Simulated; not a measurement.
# Rh4Mg4Pr4, PBE: a self-consistent calculation at fixed positions

Program: an electronic-structure code (development build), plane waves with its own PAW datasets. The cell matches entry 1536907 of the Crystallography Open Database, at 1.032 times its volume per atom.

## Input

Lengths are in Å, energies in eV and positions fractional. Keys for the starting density, mixing and convergence are left out.

```yaml
crystal:
  lattice:
    - [7.291731, 0.0, 0.0]
    - [0.0, 4.20334, 0.0]
    - [0.0, 0.0, 8.785706]
  atoms:
    - { symbol: Rh, position: [0.2516, 0.25, 0.3715] }
    - { symbol: Rh, position: [0.2484, 0.75, 0.8715] }
    - { symbol: Rh, position: [0.7516, 0.25, 0.1285] }
    - { symbol: Rh, position: [0.7484, 0.75, 0.6285] }
    - { symbol: Mg, position: [0.1349, 0.25, 0.0564] }
    - { symbol: Mg, position: [0.3651, 0.75, 0.5564] }
    - { symbol: Mg, position: [0.6349, 0.25, 0.4436] }
    - { symbol: Mg, position: [0.8651, 0.75, 0.9436] }
    - { symbol: Pr, position: [0.0366, 0.25, 0.6788] }
    - { symbol: Pr, position: [0.4634, 0.75, 0.1788] }
    - { symbol: Pr, position: [0.5366, 0.25, 0.8212] }
    - { symbol: Pr, position: [0.9634, 0.75, 0.3212] }
kpoints:
  mp_grid: { grid: [3, 4, 2], shift: [0.0, 0.5, 0.5] }
magnetization:
  spin_polarized: false
scf:
  occupations: { method: fermi_dirac }
  lower_state_search: "off"
hamiltonian:
  pseudopotentials: { kind: paw }
  xc: pbe
basis:
  ecutwfc: 420
```

## Result

- Free energy: -61049.9363 eV per cell, -5087.4947 eV per atom (its zero depends on the PAW datasets)
- Energy extrapolated to zero smearing: -61049.0349 eV per cell
- Valence electrons: 160
- k-points at the start of the run: 4
- Spin: not polarised

Electrons near each atom are the smooth valence density's integral over a sphere (radii in Å: Rh 1.40, Mg 1.40, Pr 1.40). The spheres may overlap, only waves up to 11 Å⁻¹ are summed, and the values aren't ionic charges.

| Atom | Electrons |
|---|---|
| Rh 1 | 16.20 |
| Rh 2 | 16.20 |
| Rh 3 | 16.20 |
| Rh 4 | 16.20 |
| Mg 5 | 9.06 |
| Mg 6 | 9.06 |
| Mg 7 | 9.06 |
| Mg 8 | 9.06 |
| Pr 9 | 10.42 |
| Pr 10 | 10.42 |
| Pr 11 | 10.42 |
| Pr 12 | 10.42 |

Long-wave Fourier components of the smooth valence density, as its integral over the cell times exp(-iG·r), in electrons:

| h k l | d, Å | Re | Im |
|---|---|---|---|
| 1 0 1 | 5.611 | 5.65 | 0.00 |
| 1 0 -1 | 5.611 | 5.65 | 0.00 |
| 0 0 2 | 4.393 | 1.49 | 0.00 |
| 0 1 1 | 3.792 | -20.9 | 0.00 |
| 0 1 -1 | 3.792 | 20.9 | 0.00 |
| 1 0 2 | 3.763 | 30.0 | 0.00 |
| 1 0 -2 | 3.763 | -30.0 | 0.00 |
| 2 0 0 | 3.646 | -28.0 | 0.00 |
| 2 0 1 | 3.367 | 0.72 | 0.00 |
| 2 0 -1 | 3.367 | -0.72 | 0.00 |
| 1 1 1 | 3.364 | 14.0 | 0.00 |
| 1 1 -1 | 3.364 | 14.0 | 0.00 |
| 1 -1 1 | 3.364 | -14.0 | 0.00 |
| 1 -1 -1 | 3.364 | -14.0 | 0.00 |

This state isn't known to be the ground state.
